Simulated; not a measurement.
# OCH2, r2SCANh: a self-consistent calculation at fixed positions

Program: an electronic-structure code (development build), plane waves with its own PAW datasets. The system is an isolated atom, molecule or cluster in a periodic box.

## Input

Lengths are in Å, energies in eV and positions fractional. Keys for the starting density, mixing and convergence are left out.

```yaml
crystal:
  lattice:
    - [13.551217, 0.0, 0.0]
    - [0.0, 13.535147, 0.0]
    - [0.0, 0.0, 13.297312]
  atoms:
    - { symbol: O, position: [0.559156143, 0.463019035, 0.449261505] }
    - { symbol: C, position: [0.498966554, 0.488781891, 0.519501939] }
    - { symbol: H, position: [0.440843857, 0.441367236, 0.5401929] }
    - { symbol: H, position: [0.506646437, 0.558632764, 0.550738495] }
kpoints:
  mp_grid: { grid: [1, 1, 1], shift: [0, 0, 0] }
magnetization:
  spin_polarized: false
scf:
  occupations: { method: fixed }
hamiltonian:
  pseudopotentials: { kind: paw }
  xc: r2scanh
basis:
  ecutwfc: 500
```

## Result

- Free energy: -850.0429 eV per cell, -212.5107 eV per atom (its zero depends on the PAW datasets)
- Valence electrons: 12
- k-points at the start of the run: 1
- Spin: not polarised

Electrons near each atom are the smooth valence density's integral over a sphere (radii in Å: O 0.95, C 1.06, H 0.66). The spheres may overlap, only waves up to 11 Å⁻¹ are summed, and the values aren't ionic charges.

| Atom | Electrons |
|---|---|
| O 1 | 5.80 |
| C 2 | 4.82 |
| H 3 | 0.93 |
| H 4 | 0.95 |

Long-wave Fourier components of the smooth valence density, as its integral over the cell times exp(-iG·r), in electrons:

| h k l | d, Å | Re | Im |
|---|---|---|---|
| 1 0 0 | 13.551 | -11.2 | 1.96 |
| 0 1 0 | 13.535 | -11.4 | -1.70 |
| 0 0 1 | 13.297 | -11.3 | -1.00 |
| 1 1 0 | 9.576 | 11.1 | -0.33 |
| 1 -1 0 | 9.576 | 10.3 | -3.43 |
| 1 0 1 | 9.491 | 11.4 | -0.95 |
| 1 0 -1 | 9.491 | 9.82 | -2.69 |
| 0 1 1 | 9.486 | 10.3 | 2.56 |
| 0 1 -1 | 9.486 | 11.2 | 0.63 |
| 1 1 1 | 7.771 | -10.8 | -0.74 |
| 1 1 -1 | 7.771 | -10.1 | 1.31 |
| 1 -1 1 | 7.771 | -10.9 | 2.55 |
| 1 -1 -1 | 7.771 | -8.62 | 3.85 |
| 2 0 0 | 6.776 | 9.21 | -3.44 |

This state isn't known to be the ground state.
